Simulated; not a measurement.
# K2Sn2Sb2, a composed functional: a self-consistent calculation at fixed positions

Program: an electronic-structure code (development build), plane waves with its own PAW datasets. The cell is strained, with displaced atoms. It was generated, and needn't be a real material.

## Input

Lengths are in Å, energies in eV and positions fractional. Keys for the starting density, mixing and convergence are left out.

```yaml
crystal:
  lattice:
    - [2.207005, 3.815049, -0.005611]
    - [-2.16416, 3.790312, -0.018491]
    - [0.038907, -0.042037, 12.909729]
  atoms:
    - { symbol: K, position: [0.358065, 0.341301, 0.703062] }
    - { symbol: K, position: [0.669357, 0.689141, 0.1997] }
    - { symbol: Sn, position: [0.014385, 0.037687, 0.990677] }
    - { symbol: Sn, position: [0.995119, 0.02658, 0.504539] }
    - { symbol: Sb, position: [0.361401, 0.32702, 0.384482] }
    - { symbol: Sb, position: [0.653421, 0.667497, 0.901532] }
kpoints:
  mp_grid: { grid: [5, 5, 2], shift: [0.5, 0.5, 0.0] }
magnetization:
  spin_polarized: false
scf:
  occupations: { method: gaussian, width: 0.2507 }
  lower_state_search: "off"
hamiltonian:
  pseudopotentials: { kind: paw }
  xc:
    exchange: { pbe: { weight: 1.0, kappa: 1.105, mu: 0.2176 } }
    correlation: pbe
basis:
  ecutwfc: 420
```

## Result

- Free energy: -28109.9652 eV per cell, -4684.9942 eV per atom (its zero depends on the PAW datasets)
- Energy extrapolated to zero smearing: -28109.9551 eV per cell
- Valence electrons: 76
- k-points at the start of the run: 26
- Spin: not polarised

Electrons near each atom are the smooth valence density's integral over a sphere (radii in Å: K 1.40, Sn 1.40, Sb 1.40). The spheres may overlap, only waves up to 11 Å⁻¹ are summed, and the values aren't ionic charges.

| Atom | Electrons |
|---|---|
| K 1 | 7.84 |
| K 2 | 7.84 |
| Sn 3 | 12.33 |
| Sn 4 | 12.18 |
| Sb 5 | 13.11 |
| Sb 6 | 13.25 |

Long-wave Fourier components of the smooth valence density, as its integral over the cell times exp(-iG·r), in electrons:

| h k l | d, Å | Re | Im |
|---|---|---|---|
| 0 0 1 | 12.909 | 1.11 | 0.00 |
| 0 0 2 | 6.455 | 17.7 | 17.5 |
| 0 0 3 | 4.303 | 2.86 | 3.85 |
| 1 0 0 | 3.808 | -0.08 | 0.62 |
| 1 1 0 | 3.802 | 4.69 | -3.17 |
| 0 1 0 | 3.771 | 3.43 | -3.48 |
| 1 0 1 | 3.655 | -0.57 | 15.6 |
| 1 1 -1 | 3.654 | -4.05 | -22.1 |
| 1 0 -1 | 3.651 | 1.25 | 13.7 |
| 1 1 1 | 3.641 | 0.58 | -17.0 |
| 0 1 -1 | 3.628 | 0.78 | 16.5 |
| 0 1 1 | 3.612 | -1.66 | 16.5 |
| 1 1 -2 | 3.285 | 19.4 | -2.47 |
| 1 0 2 | 3.283 | 20.3 | -6.58 |

This state isn't known to be the ground state.
